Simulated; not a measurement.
# Cu7Na8Te8, r2SCAN: a self-consistent calculation at fixed positions

Program: an electronic-structure code (development build), plane waves with its own PAW datasets. The cell is a crystal's, with a point defect. It was generated, and needn't be a real material.

## Input

Lengths are in Å, energies in eV and positions fractional. Keys for the starting density, mixing and convergence are left out.

```yaml
crystal:
  lattice:
    - [4.026882, 4.149137, -6.967218]
    - [-0.166755, 8.343667, -0.074763]
    - [4.327107, -0.144058, 7.063422]
  atoms:
    - { symbol: Cu, position: [0.138071, 0.092602, 0.631637] }
    - { symbol: Cu, position: [0.110495, 0.55136, 0.686336] }
    - { symbol: Cu, position: [0.64392, 0.335525, 0.144004] }
    - { symbol: Cu, position: [0.605662, 0.828369, 0.115534] }
    - { symbol: Cu, position: [0.392065, 0.200688, 0.878037] }
    - { symbol: Cu, position: [0.397351, 0.733008, 0.883543] }
    - { symbol: Cu, position: [0.870509, 0.936371, 0.329446] }
    - { symbol: Na, position: [0.05048, 0.090809, 0.185194] }
    - { symbol: Na, position: [0.017151, 0.606538, 0.201454] }
    - { symbol: Na, position: [0.5217, 0.346772, 0.69338] }
    - { symbol: Na, position: [0.52702, 0.828126, 0.70366] }
    - { symbol: Na, position: [0.442644, 0.160326, 0.276023] }
    - { symbol: Na, position: [0.447628, 0.653706, 0.298548] }
    - { symbol: Na, position: [0.959765, 0.382939, 0.770102] }
    - { symbol: Na, position: [0.948789, 0.871575, 0.790312] }
    - { symbol: Te, position: [0.226394, 0.492774, 0.97603] }
    - { symbol: Te, position: [0.268277, 0.992912, 0.001392] }
    - { symbol: Te, position: [0.731686, 0.261736, 0.480254] }
    - { symbol: Te, position: [0.788348, 0.702908, 0.495877] }
    - { symbol: Te, position: [0.276219, 0.259051, 0.556963] }
    - { symbol: Te, position: [0.249171, 0.782768, 0.548103] }
    - { symbol: Te, position: [0.707957, 0.969786, 0.042374] }
    - { symbol: Te, position: [0.751979, 0.503017, 0.019281] }
kpoints:
  mp_grid: { grid: [3, 3, 3], shift: [0.0, 0.0, 0.5] }
magnetization:
  spin_polarized: false
scf:
  occupations: { method: fermi_dirac, width: 0.0241 }
  lower_state_search: "off"
hamiltonian:
  pseudopotentials: { kind: paw }
  xc: r2scan
basis:
  ecutwfc: 500
```

## Result

- Free energy: -114291.8196 eV per cell, -4969.2095 eV per atom (its zero depends on the PAW datasets)
- Energy extrapolated to zero smearing: -114291.8133 eV per cell
- Valence electrons: 333
- k-points at the start of the run: 14
- Spin: not polarised

Electrons near each atom are the smooth valence density's integral over a sphere (radii in Å: Cu 1.40, Na 1.40, Te 1.40). The spheres may overlap, only waves up to 11 Å⁻¹ are summed, and the values aren't ionic charges.

| Atom | Electrons |
|---|---|
| Cu 1 | 18.56 |
| Cu 2 | 19.14 |
| Cu 3 | 18.45 |
| Cu 4 | 19.33 |
| Cu 5 | 18.93 |
| Cu 6 | 18.82 |
| Cu 7 | 18.78 |
| Na 8 | 8.30 |
| Na 9 | 8.38 |
| Na 10 | 8.47 |
| Na 11 | 8.54 |
| Na 12 | 8.36 |
| Na 13 | 8.31 |
| Na 14 | 8.48 |
| Na 15 | 8.32 |
| Te 16 | 14.54 |
| Te 17 | 14.42 |
| Te 18 | 14.23 |
| Te 19 | 14.30 |
| Te 20 | 14.41 |
| Te 21 | 14.38 |
| Te 22 | 14.93 |
| Te 23 | 14.31 |

Long-wave Fourier components of the smooth valence density, as its integral over the cell times exp(-iG·r), in electrons:

| h k l | d, Å | Re | Im |
|---|---|---|---|
| 0 0 1 | 7.320 | 23.7 | 16.6 |
| 0 1 0 | 7.275 | 12.9 | 7.48 |
| 1 0 0 | 7.123 | -19.4 | -11.4 |
| 1 1 0 | 7.120 | -14.0 | 4.06 |
| 1 0 -1 | 6.993 | -111 | -3.36 |
| 1 1 -1 | 5.974 | -26.3 | 8.23 |
| 0 1 1 | 5.773 | 3.11 | -11.8 |
| 0 1 -1 | 4.708 | -8.69 | 25.5 |
| 1 1 1 | 4.529 | -2.05 | -26.4 |
| 2 1 -1 | 4.457 | 13.5 | -2.71 |
| 1 -1 -1 | 4.443 | -18.4 | 23.0 |
| 1 0 1 | 4.215 | 22.7 | 15.2 |
| 1 -1 0 | 4.171 | 7.05 | -6.44 |
| 1 2 0 | 4.169 | 14.2 | -19.8 |

This state isn't known to be the ground state.
